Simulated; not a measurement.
# CsRbKF6V, r2SCAN: a self-consistent calculation at fixed positions

Program: an electronic-structure code (development build), plane waves with its own PAW datasets. The cell is a crystal's, with a point defect. It was generated, and needn't be a real material.

## Input

Lengths are in Å, energies in eV and positions fractional. Keys for the starting density, mixing and convergence are left out.

```yaml
crystal:
  lattice:
    - [-0.018233, 4.566339, 4.550212]
    - [4.464732, -0.013099, 4.545078]
    - [4.513764, 4.610236, -0.06213]
  atoms:
    - { symbol: Cs, position: [0.248579, 0.25112, 0.269326] }
    - { symbol: Rb, position: [0.764142, 0.785597, 0.743028] }
    - { symbol: K, position: [0.515724, 0.479899, 0.498185] }
    - { symbol: F, position: [0.783193, 0.234583, 0.243689] }
    - { symbol: F, position: [0.207766, 0.789549, 0.213449] }
    - { symbol: F, position: [0.217341, 0.815289, 0.74871] }
    - { symbol: F, position: [0.811337, 0.22569, 0.743628] }
    - { symbol: F, position: [0.20632, 0.235533, 0.791529] }
    - { symbol: F, position: [0.778363, 0.792957, 0.225669] }
    - { symbol: V, position: [0.00778, 0.001004, 0.009144] }
kpoints:
  mp_grid: { grid: [4, 4, 4], shift: [0.0, 0.5, 0.5] }
magnetization:
  spin_polarized: false
scf:
  occupations: { method: fermi_dirac, width: 0.077 }
  lower_state_search: "off"
hamiltonian:
  pseudopotentials: { kind: paw }
  xc: r2scan
basis:
  ecutwfc: 500
```

## Result

- Free energy: -18294.3720 eV per cell, -1829.4372 eV per atom (its zero depends on the PAW datasets)
- Energy extrapolated to zero smearing: -18294.2303 eV per cell
- Valence electrons: 82
- k-points at the start of the run: 32
- Spin: not polarised

Electrons near each atom are the smooth valence density's integral over a sphere (radii in Å: Cs 1.40, Rb 1.40, K 1.40, F 0.96, V 1.40). The spheres may overlap, only waves up to 11 Å⁻¹ are summed, and the values aren't ionic charges.

| Atom | Electrons |
|---|---|
| Cs 1 | 6.69 |
| Rb 2 | 7.43 |
| K 3 | 7.94 |
| F 4 | 6.73 |
| F 5 | 6.75 |
| F 6 | 6.72 |
| F 7 | 6.71 |
| F 8 | 6.73 |
| F 9 | 6.72 |
| V 10 | 12.47 |

Long-wave Fourier components of the smooth valence density, as its integral over the cell times exp(-iG·r), in electrons:

| h k l | d, Å | Re | Im |
|---|---|---|---|
| 0 0 1 | 5.321 | 6.66 | 0.02 |
| 1 0 0 | 5.254 | 14.1 | 0.70 |
| 0 1 0 | 5.245 | 13.3 | -1.45 |
| 1 1 1 | 5.226 | 8.74 | -2.09 |
| 1 0 1 | 4.595 | 19.2 | -1.46 |
| 1 1 0 | 4.578 | 19.3 | -1.42 |
| 0 1 1 | 4.498 | 18.6 | 2.94 |
| 0 1 -1 | 3.263 | 11.5 | 0.61 |
| 1 0 -1 | 3.232 | 11.2 | -3.65 |
| 1 1 2 | 3.225 | 10.7 | -5.22 |
| 2 1 1 | 3.223 | 12.5 | -4.40 |
| 1 -1 0 | 3.204 | 12.9 | -0.78 |
| 1 2 1 | 3.185 | 11.5 | 2.16 |
| 1 0 2 | 2.783 | -1.45 | -3.56 |

This state isn't known to be the ground state.
